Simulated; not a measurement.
# N4Cl4Sr2Co2O6, PBE: a self-consistent calculation at fixed positions

Program: an electronic-structure code (development build), plane waves with its own PAW datasets. The cell is a stack of two films. It was generated, and needn't be a real material.

## Input

Lengths are in Å, energies in eV and positions fractional. Keys for the starting density, mixing and convergence are left out.

```yaml
crystal:
  lattice:
    - [3.804099, -0.040575, 0.010649]
    - [-0.040575, 3.785114, 0.026752]
    - [0.065319, 0.164094, 23.5201]
  atoms:
    - { symbol: "N", position: [0.663716, 0.410649, 0.126922] }
    - { symbol: "N", position: [0.626172, 0.4877, 0.291856] }
    - { symbol: "N", position: [0.669009, 0.506246, 0.458749] }
    - { symbol: "N", position: [0.72365, 0.431584, 0.624252] }
    - { symbol: Cl, position: [0.178373, 0.927199, 0.037707] }
    - { symbol: Cl, position: [0.170389, 0.937198, 0.208929] }
    - { symbol: Cl, position: [0.196218, 0.979753, 0.370265] }
    - { symbol: Cl, position: [0.111785, 0.946025, 0.54578] }
    - { symbol: Sr, position: [0.250317, 0.060184, 0.71369] }
    - { symbol: Sr, position: [0.273247, 1.0e-05, 0.862716] }
    - { symbol: Co, position: [0.747426, 0.523838, 0.791733] }
    - { symbol: Co, position: [0.75216, 0.524481, 0.953487] }
    - { symbol: O, position: [0.763302, 0.022484, 0.785767] }
    - { symbol: O, position: [0.78486, 0.986732, 0.950054] }
    - { symbol: O, position: [0.724487, 0.552947, 0.709514] }
    - { symbol: O, position: [0.7906, 0.529124, 0.858479] }
    - { symbol: O, position: [0.229532, 0.486062, 0.7952] }
    - { symbol: O, position: [0.204914, 0.528531, 0.943819] }
kpoints:
  mp_grid: { grid: [5, 5, 1], shift: [0.0, 0.5, 0.0] }
magnetization:
  spin_polarized: false
scf:
  occupations: { method: fermi_dirac }
  lower_state_search: "off"
hamiltonian:
  pseudopotentials: { kind: paw }
  xc: pbe
basis:
  ecutwfc: 420
```

## Result

- Free energy: -26567.9601 eV per cell, -1475.9978 eV per atom (its zero depends on the PAW datasets)
- Energy extrapolated to zero smearing: -26567.3237 eV per cell
- Valence electrons: 138
- k-points at the start of the run: 13
- Spin: not polarised

Electrons near each atom are the smooth valence density's integral over a sphere (radii in Å: N 1.02, Cl 1.28, Sr 1.40, Co 1.39, O 0.95). The spheres may overlap, only waves up to 11 Å⁻¹ are summed, and the values aren't ionic charges.

| Atom | Electrons |
|---|---|
| N 1 | 3.92 |
| N 2 | 3.91 |
| N 3 | 3.92 |
| N 4 | 4.06 |
| Cl 5 | 5.90 |
| Cl 6 | 5.82 |
| Cl 7 | 5.82 |
| Cl 8 | 5.85 |
| Sr 9 | 8.09 |
| Sr 10 | 8.17 |
| Co 11 | 18.83 |
| Co 12 | 17.42 |
| O 13 | 5.71 |
| O 14 | 5.57 |
| O 15 | 5.52 |
| O 16 | 5.81 |
| O 17 | 5.72 |
| O 18 | 5.59 |

Long-wave Fourier components of the smooth valence density, as its integral over the cell times exp(-iG·r), in electrons:

| h k l | d, Å | Re | Im |
|---|---|---|---|
| 0 0 1 | 23.518 | 32.2 | 46.6 |
| 0 0 2 | 11.759 | -12.4 | 30.3 |
| 0 0 3 | 7.839 | -5.05 | -0.01 |
| 0 0 4 | 5.880 | 15.9 | 2.61 |
| 0 0 5 | 4.704 | 14.1 | 23.3 |
| 0 0 6 | 3.920 | -2.11 | 22.8 |
| 1 0 0 | 3.803 | 5.23 | 22.9 |
| 0 1 0 | 3.784 | -22.2 | 6.77 |
| 1 0 1 | 3.758 | -16.5 | 14.7 |
| 1 0 -1 | 3.751 | 22.2 | 9.79 |
| 0 1 1 | 3.744 | -13.7 | -13.9 |
| 0 1 -1 | 3.728 | -12.7 | 22.5 |
| 1 0 2 | 3.625 | -4.70 | -0.63 |
| 0 1 2 | 3.617 | -1.76 | -8.70 |

This state isn't known to be the ground state.
